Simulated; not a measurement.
# LuNaS2, PBE: a self-consistent calculation at fixed positions

Program: an electronic-structure code (development build), plane waves with its own PAW datasets. The cell is strained, with displaced atoms. It was generated, and needn't be a real material.

## Input

Lengths are in Å, energies in eV and positions fractional. Keys for the starting density, mixing and convergence are left out.

```yaml
crystal:
  lattice:
    - [3.968695, -0.122913, -0.172961]
    - [-2.090793, 3.400733, 0.104933]
    - [-0.223165, -2.189947, 6.620627]
  atoms:
    - { symbol: Lu, position: [0.476005, 0.003589, 0.50256] }
    - { symbol: Na, position: [0.980766, 0.010972, 0.999297] }
    - { symbol: S, position: [0.246829, 0.495957, 0.722733] }
    - { symbol: S, position: [0.809271, 0.549258, 0.300658] }
kpoints:
  mp_grid: { grid: [6, 6, 3], shift: [0.0, 0.5, 0.5] }
magnetization:
  spin_polarized: false
scf:
  occupations: { method: fermi_dirac }
  lower_state_search: "off"
hamiltonian:
  pseudopotentials: { kind: paw }
  xc: pbe
basis:
  ecutwfc: 420
```

## Result

- Free energy: -18029.6264 eV per cell, -4507.4066 eV per atom (its zero depends on the PAW datasets)
- Energy extrapolated to zero smearing: -18029.6264 eV per cell
- Valence electrons: 46
- k-points at the start of the run: 54
- Spin: not polarised

Electrons near each atom are the smooth valence density's integral over a sphere (radii in Å: Lu 1.40, Na 1.40, S 1.32). The spheres may overlap, only waves up to 11 Å⁻¹ are summed, and the values aren't ionic charges.

| Atom | Electrons |
|---|---|
| Lu 1 | 23.04 |
| Na 2 | 8.25 |
| S 3 | 5.45 |
| S 4 | 5.54 |

Long-wave Fourier components of the smooth valence density, as its integral over the cell times exp(-iG·r), in electrons:

| h k l | d, Å | Re | Im |
|---|---|---|---|
| 0 0 1 | 6.614 | -16.9 | 0.61 |
| 1 -1 0 | 3.491 | -11.6 | -1.88 |
| 0 0 2 | 3.307 | 19.5 | 0.31 |
| 0 1 -1 | 3.284 | -10.7 | -0.43 |
| 1 0 0 | 3.229 | -9.65 | -2.08 |
| 1 -1 1 | 3.217 | 18.5 | 4.78 |
| 1 0 -1 | 3.208 | 18.4 | 4.42 |
| 0 1 0 | 3.167 | 18.7 | -0.02 |
| 1 -1 -1 | 2.973 | 28.6 | 4.65 |
| 0 1 -2 | 2.758 | 27.1 | -0.32 |
| 1 0 1 | 2.669 | 25.7 | 1.95 |
| 1 0 -2 | 2.634 | -8.13 | -2.25 |
| 0 1 1 | 2.562 | -7.80 | -0.14 |
| 1 -1 2 | 2.524 | -7.31 | -1.30 |

This state isn't known to be the ground state.
